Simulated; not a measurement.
# B2Ni2Pb, r2SCAN: a self-consistent calculation at fixed positions

Program: an electronic-structure code (development build), plane waves with its own PAW datasets. The cell is a slab in vacuum. It was generated, and needn't be a real material.

## Input

Lengths are in Å, energies in eV and positions fractional. Keys for the starting density, mixing and convergence are left out.

```yaml
crystal:
  lattice:
    - [3.709077, 0.0, 0.0]
    - [1.848969, -5.377834, 0.0]
    - [0.0, 0.0, 19.50594445]
  atoms:
    - { symbol: B, position: [0.294638, 0.399815, 0.49686573] }
    - { symbol: B, position: [0.569364, 0.902031, 0.55026562] }
    - { symbol: Ni, position: [0.101301, 0.702433, 0.5642354], spin: 2.0 }
    - { symbol: Ni, position: [0.667868, 0.600996, 0.47180279], spin: 2.0 }
    - { symbol: Pb, position: [0.018375, 0.028995, 0.4357646] }
kpoints:
  mp_grid: { grid: [5, 4, 1], shift: [0.5, 0.5, 0.0] }
magnetization:
  spin_polarized: true
scf:
  occupations: { method: fermi_dirac }
hamiltonian:
  pseudopotentials: { kind: paw }
  xc: r2scan
efield:
  axis: 3
  dipole_correction: true
basis:
  ecutwfc: 500
```

## Result

- Free energy: -23918.1344 eV per cell, -4783.6269 eV per atom (its zero depends on the PAW datasets)
- Energy extrapolated to zero smearing: -23918.0714 eV per cell
- Valence electrons: 56
- k-points at the start of the run: 10
- Spin: collinear, with every site's spin moment under 0.01 μB

Electrons near each atom are the smooth valence density's integral over a sphere (radii in Å: B 1.15, Ni 1.38, Pb 1.40). The spheres may overlap, only waves up to 11 Å⁻¹ are summed, and the values aren't ionic charges.

| Atom | Electrons |
|---|---|
| B 1 | 2.35 |
| B 2 | 2.39 |
| Ni 3 | 17.58 |
| Ni 4 | 17.51 |
| Pb 5 | 11.88 |

Long-wave Fourier components of the smooth valence density, as its integral over the cell times exp(-iG·r), in electrons:

| h k l | d, Å | Re | Im |
|---|---|---|---|
| 0 0 1 | 19.506 | -52.4 | -0.65 |
| 0 0 2 | 9.753 | 42.5 | 1.30 |
| 0 0 3 | 6.502 | -28.6 | -2.07 |
| 0 1 0 | 5.378 | -6.97 | 23.2 |
| 0 1 1 | 5.184 | 1.84 | -24.9 |
| 0 1 -1 | 5.184 | 13.0 | -18.6 |
| 0 0 4 | 4.877 | 13.9 | 3.18 |
| 0 1 2 | 4.709 | 1.32 | 22.9 |
| 0 1 -2 | 4.709 | -18.2 | 12.6 |
| 0 1 3 | 4.144 | -2.10 | -17.5 |
| 0 1 -3 | 4.144 | 21.3 | -6.50 |
| 0 0 5 | 3.901 | -0.83 | -4.81 |
| 0 1 4 | 3.612 | 0.74 | 9.46 |
| 0 1 -4 | 3.612 | -21.2 | 1.61 |

This state isn't known to be the ground state.
